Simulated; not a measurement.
# Pr2As2, PBE: a self-consistent calculation at fixed positions

Program: an electronic-structure code (development build), plane waves with its own PAW datasets. The cell is a known structure type with other elements put in, at an estimated volume. It was generated, and needn't be a real material.

## Input

Lengths are in Å, energies in eV and positions fractional. Keys for the starting density, mixing and convergence are left out.

```yaml
crystal:
  lattice:
    - [6.08758005, 3.04379003, 3.04379003]
    - [3.04379003, 6.08758005, 3.04379003]
    - [3.04379003, 3.04379003, 6.08758005]
  atoms:
    - { symbol: Pr, position: [0.0, 0.0, 0.0], spin: 2.0 }
    - { symbol: Pr, position: [0.5, 0.5, 0.5], spin: 2.0 }
    - { symbol: As, position: [0.25, 0.25, 0.25] }
    - { symbol: As, position: [0.75, 0.75, 0.75] }
kpoints:
  mp_grid: { grid: [5, 5, 5], shift: [0.0, 0.0, 0.0] }
magnetization:
  spin_polarized: true
scf:
  occupations: { method: fermi_dirac, width: 0.0673 }
hamiltonian:
  pseudopotentials: { kind: paw }
  xc: pbe
basis:
  ecutwfc: 420
```

## Result

- Free energy: -23587.1668 eV per cell, -5896.7917 eV per atom (its zero depends on the PAW datasets)
- Energy extrapolated to zero smearing: -23587.0702 eV per cell
- Valence electrons: 56
- k-points at the start of the run: 63 (the crystal's symmetry wasn't imposed)
- Spin: collinear
- Total spin moment of the cell: about 4.0 μB

Electrons near each atom are the smooth valence density's integral over a sphere (radii in Å: Pr 1.40, As 1.40). The spheres may overlap, only waves up to 11 Å⁻¹ are summed, and the values aren't ionic charges. The spin moments are the program's own, from other spheres that don't overlap.

| Atom | Electrons | Spin moment, μB |
|---|---|---|
| Pr 1 | 10.37 | 2.00 |
| Pr 2 | 10.37 | 2.00 |
| As 3 | 14.15 | -0.10 |
| As 4 | 14.15 | -0.10 |

Long-wave Fourier components of the smooth valence density, as its integral over the cell times exp(-iG·r), in electrons:

| h k l | d, Å | Re | Im |
|---|---|---|---|
| 2 2 2 | 3.515 | -8.67 | 0.00 |
| 1 0 1 | 3.515 | -8.68 | 0.00 |
| 0 1 1 | 3.515 | -8.66 | 0.00 |
| 1 1 0 | 3.515 | -8.68 | 0.00 |
| 2 1 1 | 3.044 | 31.8 | 0.00 |
| 1 1 2 | 3.044 | 31.8 | 0.00 |
| 1 2 1 | 3.044 | 31.8 | 0.00 |
| 2 3 3 | 2.152 | 21.3 | 0.00 |
| 3 2 3 | 2.152 | 21.3 | 0.00 |
| 3 3 2 | 2.152 | 21.3 | 0.00 |
| 0 1 -1 | 2.152 | 21.3 | 0.00 |
| 1 0 -1 | 2.152 | 21.3 | 0.00 |
| 1 -1 0 | 2.152 | 21.3 | 0.00 |
| 4 3 3 | 1.835 | -9.18 | 0.00 |

This state isn't known to be the ground state. An open f shell has many self-consistent states, and a run often ends in a higher one.
